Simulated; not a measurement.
# TmSi2S2, PBE: a self-consistent calculation at fixed positions

Program: an electronic-structure code (development build), plane waves with its own PAW datasets. The cell is disordered. It was generated, and needn't be a real material.

## Input

Lengths are in Å, energies in eV and positions fractional. Keys for the starting density, mixing and convergence are left out.

```yaml
crystal:
  lattice:
    - [5.271189, -1.106164, -0.15739]
    - [-0.637013, 5.271496, 0.360291]
    - [0.308829, 0.322355, 3.926119]
  atoms:
    - { symbol: Tm, position: [0.21183, 0.438285, 0.961417] }
    - { symbol: Si, position: [0.615476, 0.975679, 0.074973] }
    - { symbol: Si, position: [0.286557, 0.003394, 0.522129] }
    - { symbol: S, position: [0.71815, 0.345915, 0.576793] }
    - { symbol: S, position: [0.802289, 0.821089, 0.598246] }
kpoints:
  mp_grid: { grid: [4, 4, 5], shift: [0.0, 0.5, 0.0] }
magnetization:
  spin_polarized: false
scf:
  occupations: { method: fermi_dirac }
  lower_state_search: "off"
hamiltonian:
  pseudopotentials: { kind: paw }
  xc: pbe
basis:
  ecutwfc: 420
```

## Result

- Free energy: -15987.1458 eV per cell, -3197.4292 eV per atom (its zero depends on the PAW datasets)
- Energy extrapolated to zero smearing: -15986.9369 eV per cell
- Valence electrons: 43
- k-points at the start of the run: 40
- Spin: not polarised

Electrons near each atom are the smooth valence density's integral over a sphere (radii in Å: Tm 1.40, Si 1.40, S 1.32). The spheres may overlap, only waves up to 11 Å⁻¹ are summed, and the values aren't ionic charges.

| Atom | Electrons |
|---|---|
| Tm 1 | 20.77 |
| Si 2 | 3.21 |
| Si 3 | 3.23 |
| S 4 | 5.29 |
| S 5 | 5.31 |

Long-wave Fourier components of the smooth valence density, as its integral over the cell times exp(-iG·r), in electrons:

| h k l | d, Å | Re | Im |
|---|---|---|---|
| 1 0 0 | 5.084 | 2.70 | -11.2 |
| 0 1 0 | 4.975 | -13.6 | -6.71 |
| 1 -1 0 | 4.344 | 2.12 | 15.5 |
| 0 0 1 | 3.901 | 10.9 | 7.56 |
| 0 1 1 | 3.334 | -13.5 | -10.1 |
| 1 0 1 | 3.222 | 4.43 | -16.6 |
| 1 1 0 | 3.083 | -10.1 | 13.1 |
| 1 -1 -1 | 3.006 | 3.97 | 16.9 |
| 1 0 -1 | 2.981 | 1.40 | -18.9 |
| 0 1 -1 | 2.859 | -14.6 | -1.66 |
| 1 -1 1 | 2.808 | -1.24 | 18.4 |
| 2 -1 0 | 2.645 | 16.1 | 1.85 |
| 1 1 1 | 2.612 | -12.0 | 10.1 |
| 1 -2 0 | 2.599 | -4.79 | -14.4 |

This state isn't known to be the ground state.
